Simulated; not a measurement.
# Pa2Rh6, PBE: a self-consistent calculation at fixed positions

Program: an electronic-structure code (development build), plane waves with its own PAW datasets. The cell is a known structure type with other elements put in, then strained and with its atoms displaced. It was generated, and needn't be a real material.

## Input

Lengths are in Å, energies in eV and positions fractional. Keys for the starting density, mixing and convergence are left out.

```yaml
crystal:
  lattice:
    - [3.096582, 5.343008, 0.102992]
    - [-2.798846, 5.17111, 0.168297]
    - [-0.052067, 0.124879, 4.621558]
  atoms:
    - { symbol: Pa, position: [0.358159, 0.30879, 0.271454] }
    - { symbol: Pa, position: [0.651652, 0.676504, 0.740875] }
    - { symbol: Rh, position: [0.862754, 0.842295, 0.239303] }
    - { symbol: Rh, position: [0.162497, 0.667579, 0.727383] }
    - { symbol: Rh, position: [0.331924, 0.835286, 0.242762] }
    - { symbol: Rh, position: [0.15878, 0.137209, 0.767276] }
    - { symbol: Rh, position: [0.804944, 0.341835, 0.253579] }
    - { symbol: Rh, position: [0.695699, 0.108523, 0.751884] }
kpoints:
  mp_grid: { grid: [4, 4, 4], shift: [0.0, 0.5, 0.0] }
magnetization:
  spin_polarized: false
scf:
  occupations: { method: gaussian, width: 0.2879 }
  lower_state_search: "off"
hamiltonian:
  pseudopotentials: { kind: paw }
  xc: pbe
basis:
  ecutwfc: 420
```

## Result

- Free energy: -65718.4171 eV per cell, -8214.8021 eV per atom (its zero depends on the PAW datasets)
- Energy extrapolated to zero smearing: -65718.2483 eV per cell
- Valence electrons: 128
- k-points at the start of the run: 32
- Spin: not polarised

Electrons near each atom are the smooth valence density's integral over a sphere (radii in Å: Pa 1.40, Rh 1.40). The spheres may overlap, only waves up to 11 Å⁻¹ are summed, and the values aren't ionic charges.

| Atom | Electrons |
|---|---|
| Pa 1 | 9.78 |
| Pa 2 | 9.84 |
| Rh 3 | 16.31 |
| Rh 4 | 16.27 |
| Rh 5 | 16.34 |
| Rh 6 | 16.25 |
| Rh 7 | 16.26 |
| Rh 8 | 16.39 |

Long-wave Fourier components of the smooth valence density, as its integral over the cell times exp(-iG·r), in electrons:

| h k l | d, Å | Re | Im |
|---|---|---|---|
| 1 0 0 | 5.266 | 6.78 | 1.50 |
| 1 1 0 | 5.245 | 10.8 | 2.11 |
| 0 1 0 | 5.010 | 13.6 | 4.51 |
| 0 0 1 | 4.616 | -0.64 | -0.11 |
| 1 1 1 | 3.561 | -9.05 | -6.02 |
| 1 0 1 | 3.480 | 10.1 | 3.70 |
| 0 1 1 | 3.477 | 8.84 | 3.83 |
| 1 0 -1 | 3.463 | -8.81 | -2.24 |
| 1 1 -1 | 3.376 | 7.81 | 0.95 |
| 0 1 -1 | 3.319 | -2.99 | -5.17 |
| 2 1 0 | 3.086 | -11.3 | 5.03 |
| 1 -1 0 | 2.943 | -10.7 | -0.93 |
| 1 2 0 | 2.932 | -12.3 | 3.72 |
| 2 0 0 | 2.633 | -31.1 | 0.54 |

This state isn't known to be the ground state.
